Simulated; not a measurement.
# Se4Lu4, r2SCAN: a self-consistent calculation at fixed positions

Program: an electronic-structure code (development build), plane waves with its own PAW datasets. The cell is strained, with displaced atoms. It was generated, and needn't be a real material.

## Input

Lengths are in Å, energies in eV and positions fractional. Keys for the starting density, mixing and convergence are left out.

```yaml
crystal:
  lattice:
    - [-2.780608, -0.082455, 2.840496]
    - [2.719082, -5.50966, 2.943881]
    - [2.76113, 5.386798, 2.65611]
  atoms:
    - { symbol: Se, position: [0.042594, 0.237372, 0.760821] }
    - { symbol: Se, position: [0.038674, 0.776781, 0.238546] }
    - { symbol: Se, position: [0.518781, 0.255274, 0.236456] }
    - { symbol: Se, position: [0.35937, 0.736492, 0.740475] }
    - { symbol: Lu, position: [0.023933, 0.98621, 0.013952] }
    - { symbol: Lu, position: [0.010516, 0.488239, 0.458836] }
    - { symbol: Lu, position: [0.482664, 0.010057, 0.470846] }
    - { symbol: Lu, position: [0.488712, 0.489813, 0.045793] }
kpoints:
  mp_grid: { grid: [5, 3, 3], shift: [0.5, 0.5, 0.5] }
magnetization:
  spin_polarized: false
scf:
  occupations: { method: gaussian, width: 0.1273 }
  lower_state_search: "off"
hamiltonian:
  pseudopotentials: { kind: paw }
  xc: r2scan
basis:
  ecutwfc: 500
```

## Result

- Free energy: -80898.1659 eV per cell, -10112.2707 eV per atom (its zero depends on the PAW datasets)
- Energy extrapolated to zero smearing: -80898.1600 eV per cell
- Valence electrons: 164
- k-points at the start of the run: 23
- Spin: not polarised

Electrons near each atom are the smooth valence density's integral over a sphere (radii in Å: Se 1.40, Lu 1.40). The spheres may overlap, only waves up to 11 Å⁻¹ are summed, and the values aren't ionic charges.

| Atom | Electrons |
|---|---|
| Se 1 | 15.29 |
| Se 2 | 15.59 |
| Se 3 | 15.65 |
| Se 4 | 15.40 |
| Lu 5 | 23.25 |
| Lu 6 | 23.08 |
| Lu 7 | 23.06 |
| Lu 8 | 23.19 |

Long-wave Fourier components of the smooth valence density, as its integral over the cell times exp(-iG·r), in electrons:

| h k l | d, Å | Re | Im |
|---|---|---|---|
| 0 1 0 | 6.452 | 1.83 | -2.79 |
| 0 0 1 | 6.266 | 2.52 | -18.3 |
| 0 1 -1 | 5.443 | 1.77 | -2.47 |
| 1 0 0 | 3.971 | 3.84 | -22.7 |
| 0 1 1 | 3.915 | -0.37 | 4.87 |
| 1 1 0 | 3.447 | 14.0 | 4.45 |
| 1 0 -1 | 3.366 | -7.68 | -6.97 |
| 1 0 1 | 3.343 | 11.3 | 5.73 |
| 0 2 -1 | 3.332 | -11.5 | 20.6 |
| 1 -1 0 | 3.321 | -6.31 | -8.81 |
| 1 1 -1 | 3.274 | 29.9 | 1.22 |
| 0 1 -2 | 3.254 | -0.99 | -5.84 |
| 0 2 0 | 3.226 | 26.1 | 6.60 |
| 1 -1 1 | 3.146 | 27.6 | -6.33 |

This state isn't known to be the ground state.
